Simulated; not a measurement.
# TiC, a composed functional: a self-consistent calculation at fixed positions

Program: an electronic-structure code (development build), plane waves with its own PAW datasets. The cell is strained, with displaced atoms. It was generated, and needn't be a real material.

## Input

Lengths are in Å, energies in eV and positions fractional. Keys for the starting density, mixing and convergence are left out.

```yaml
crystal:
  lattice:
    - [-0.008841, 2.131384, 2.112897]
    - [2.174494, -0.028479, 2.132536]
    - [2.18153, 2.158057, -0.035514]
  atoms:
    - { symbol: Ti, position: [0.04041, 0.968856, 0.081719], spin: 1.0 }
    - { symbol: C, position: [0.516244, 0.52049, 0.544101] }
kpoints:
  mp_grid: { grid: [4, 4, 4], shift: [0, 0, 0] }
magnetization:
  spin_polarized: true
scf:
  occupations: { method: fermi_dirac }
hamiltonian:
  pseudopotentials: { kind: paw }
  xc:
    exchange: hjs_pbesol
    correlation: pbesol
    exx: { coeff: 0.187, omega: 0.227 }
basis:
  ecutwfc: 420
```

## Result

The hybrid ran on the mesh above. Its free energy and density were then corrected to a 7×7×7 mesh, by adding the change that a PBEsol run showed between the two meshes.

- Free energy: -2728.5591 eV per cell, -1364.2796 eV per atom (its zero depends on the PAW datasets)
- Valence electrons: 16
- k-points at the start of the run: 36
- Spin: collinear, with every site's spin moment under 0.01 μB

Electrons near each atom are the smooth valence density's integral over a sphere (radii in Å: Ti 1.40, C 1.06). The spheres may overlap, only waves up to 11 Å⁻¹ are summed, and the values aren't ionic charges.

| Atom | Electrons |
|---|---|
| Ti 1 | 11.56 |
| C 2 | 3.96 |

Long-wave Fourier components of the smooth valence density, as its integral over the cell times exp(-iG·r), in electrons:

| h k l | d, Å | Re | Im |
|---|---|---|---|
| 0 0 1 | 2.522 | 3.53 | -2.53 |
| 0 1 0 | 2.511 | 4.14 | 1.47 |
| 1 0 0 | 2.480 | 4.02 | -1.35 |
| 1 1 1 | 2.466 | 3.46 | -2.38 |
| 0 1 1 | 2.182 | 6.43 | -2.26 |
| 1 0 1 | 2.158 | 5.11 | -4.12 |
| 1 1 0 | 2.140 | 6.54 | -0.64 |
| 0 1 -1 | 1.540 | 2.84 | 2.08 |
| 1 -1 0 | 1.535 | 3.27 | -1.32 |
| 1 1 2 | 1.534 | 1.79 | -3.06 |
| 1 0 -1 | 1.534 | 3.46 | 0.87 |
| 1 2 1 | 1.522 | 3.20 | -1.40 |
| 2 1 1 | 1.500 | 2.34 | -2.40 |
| 0 1 2 | 1.318 | 1.32 | -1.50 |

This state isn't known to be the ground state.
